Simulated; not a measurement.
# S2CuSc, PBE with spin-orbit coupling: a self-consistent calculation at fixed positions

Program: an electronic-structure code (development build), plane waves with its own PAW datasets. The cell is strained, with displaced atoms. It was generated, and needn't be a real material.

## Input

Lengths are in Å, energies in eV and positions fractional. Keys for the starting density, mixing and convergence are left out.

```yaml
crystal:
  lattice:
    - [1.889413, 3.264238, 0.014642]
    - [-1.896939, 3.268583, 0.004472]
    - [0.016612, 0.018026, 6.199779]
  atoms:
    - { symbol: S, position: [0.271732, 0.478528, 0.823185] }
    - { symbol: S, position: [0.664617, 0.640305, 0.241852] }
    - { symbol: Cu, position: [0.297357, 0.311762, 0.38713], spin: 1, spin_axis: [0.00268, 0.00291, 0.99999] }
    - { symbol: Sc, position: [0.980448, 0.059124, 0.004088] }
kpoints:
  mp_grid: { grid: [6, 6, 3], shift: [0.5, 0.0, 0.5] }
magnetization:
  noncollinear: true
  spin_orbit: true
scf:
  occupations: { method: methfessel_paxton, width: 0.0111 }
hamiltonian:
  pseudopotentials: { kind: paw_fr }
  xc: pbe
basis:
  ecutwfc: 420
```

## Result

- Free energy: -10569.6005 eV per cell, -2642.4001 eV per atom (its zero depends on the PAW datasets)
- Energy extrapolated to zero smearing: -10569.6005 eV per cell
- Valence electrons: 42
- k-points at the start of the run: 108
- Spin: spinor wavefunctions, with every site's spin moment under 0.01 μB

Electrons near each atom are the smooth valence density's integral over a sphere (radii in Å: S 1.32, Cu 1.40, Sc 1.40). The spheres may overlap, only waves up to 11 Å⁻¹ are summed, and the values aren't ionic charges.

| Atom | Electrons |
|---|---|
| S 1 | 5.51 |
| S 2 | 5.55 |
| Cu 3 | 18.50 |
| Sc 4 | 9.84 |

Long-wave Fourier components of the smooth valence density, as the integral over the cell of the density times exp(-iG·r), in electrons:

| h k l | d, Å | Re | Im |
|---|---|---|---|
| 0 0 1 | 6.200 | -1.61 | -12.2 |
| 0 1 0 | 3.279 | -4.48 | -14.4 |
| 1 0 0 | 3.273 | 0.32 | -14.0 |
| 1 1 0 | 3.266 | -6.17 | 8.07 |
| 0 0 2 | 3.100 | 4.25 | 16.2 |
| 1 0 1 | 2.903 | 4.50 | 13.7 |
| 0 1 -1 | 2.901 | 15.1 | 5.01 |
| 1 1 1 | 2.897 | 15.6 | 0.57 |
| 0 1 1 | 2.897 | 1.96 | 10.5 |
| 1 0 -1 | 2.885 | 13.6 | 6.57 |
| 1 1 -1 | 2.883 | 13.0 | -15.3 |
| 1 0 2 | 2.259 | 18.1 | -5.43 |
| 1 1 2 | 2.255 | -5.52 | -9.24 |
| 0 1 -2 | 2.255 | -6.21 | 1.51 |

This state isn't known to be the ground state.
